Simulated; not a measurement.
# Ru2F6, PBE: a self-consistent calculation at fixed positions

Program: an electronic-structure code (development build), plane waves with its own PAW datasets. The cell is strained, with displaced atoms. It was generated, and needn't be a real material.

## Input

Lengths are in Å, energies in eV and positions fractional. Keys for the starting density, mixing and convergence are left out.

```yaml
crystal:
  lattice:
    - [0.009504, -2.759715, 4.041782]
    - [2.308877, -1.668514, -4.085954]
    - [3.145404, 1.646177, 4.083264]
  atoms:
    - { symbol: Ru, position: [0.995748, 0.995461, 0.993965] }
    - { symbol: Ru, position: [0.500974, 0.499047, 0.491885] }
    - { symbol: F, position: [0.408482, 0.909851, 0.758864] }
    - { symbol: F, position: [0.090079, 0.258772, 0.76234] }
    - { symbol: F, position: [0.739237, 0.596456, 0.755838] }
    - { symbol: F, position: [0.600825, 0.118284, 0.265255] }
    - { symbol: F, position: [0.890332, 0.736159, 0.25006] }
    - { symbol: F, position: [0.262536, 0.405248, 0.248826] }
kpoints:
  mp_grid: { grid: [5, 4, 4], shift: [0.0, 0.0, 0.5] }
magnetization:
  spin_polarized: false
scf:
  occupations: { method: fermi_dirac }
  lower_state_search: "off"
hamiltonian:
  pseudopotentials: { kind: paw }
  xc: pbe
basis:
  ecutwfc: 420
```

## Result

- Free energy: -16603.1849 eV per cell, -2075.3981 eV per atom (its zero depends on the PAW datasets)
- Energy extrapolated to zero smearing: -16603.0499 eV per cell
- Valence electrons: 74
- k-points at the start of the run: 40
- Spin: not polarised

Electrons near each atom are the smooth valence density's integral over a sphere (radii in Å: Ru 1.40, F 0.96). The spheres may overlap, only waves up to 11 Å⁻¹ are summed, and the values aren't ionic charges.

| Atom | Electrons |
|---|---|
| Ru 1 | 15.35 |
| Ru 2 | 15.67 |
| F 3 | 6.72 |
| F 4 | 6.72 |
| F 5 | 6.73 |
| F 6 | 6.76 |
| F 7 | 6.74 |
| F 8 | 6.74 |

Long-wave Fourier components of the smooth valence density, as its integral over the cell times exp(-iG·r), in electrons:

| h k l | d, Å | Re | Im |
|---|---|---|---|
| 0 0 1 | 4.608 | 0.53 | -0.14 |
| 0 1 0 | 4.153 | -1.29 | -0.56 |
| 1 0 0 | 4.078 | -1.05 | 1.29 |
| 1 -1 1 | 4.069 | -0.77 | -0.24 |
| 0 1 -1 | 3.674 | 23.6 | -1.28 |
| 1 0 1 | 3.640 | 24.2 | 0.87 |
| 1 -1 0 | 3.626 | 23.6 | -0.56 |
| 0 1 1 | 2.711 | 15.2 | 2.01 |
| 1 -1 2 | 2.683 | 15.2 | 0.85 |
| 1 0 -1 | 2.682 | 16.0 | -1.33 |
| 1 1 0 | 2.499 | 1.86 | 0.35 |
| 1 -2 1 | 2.490 | 1.89 | -0.04 |
| 2 -1 1 | 2.447 | 0.77 | 0.89 |
| 0 1 -2 | 2.329 | 0.27 | 0.07 |

This state isn't known to be the ground state.
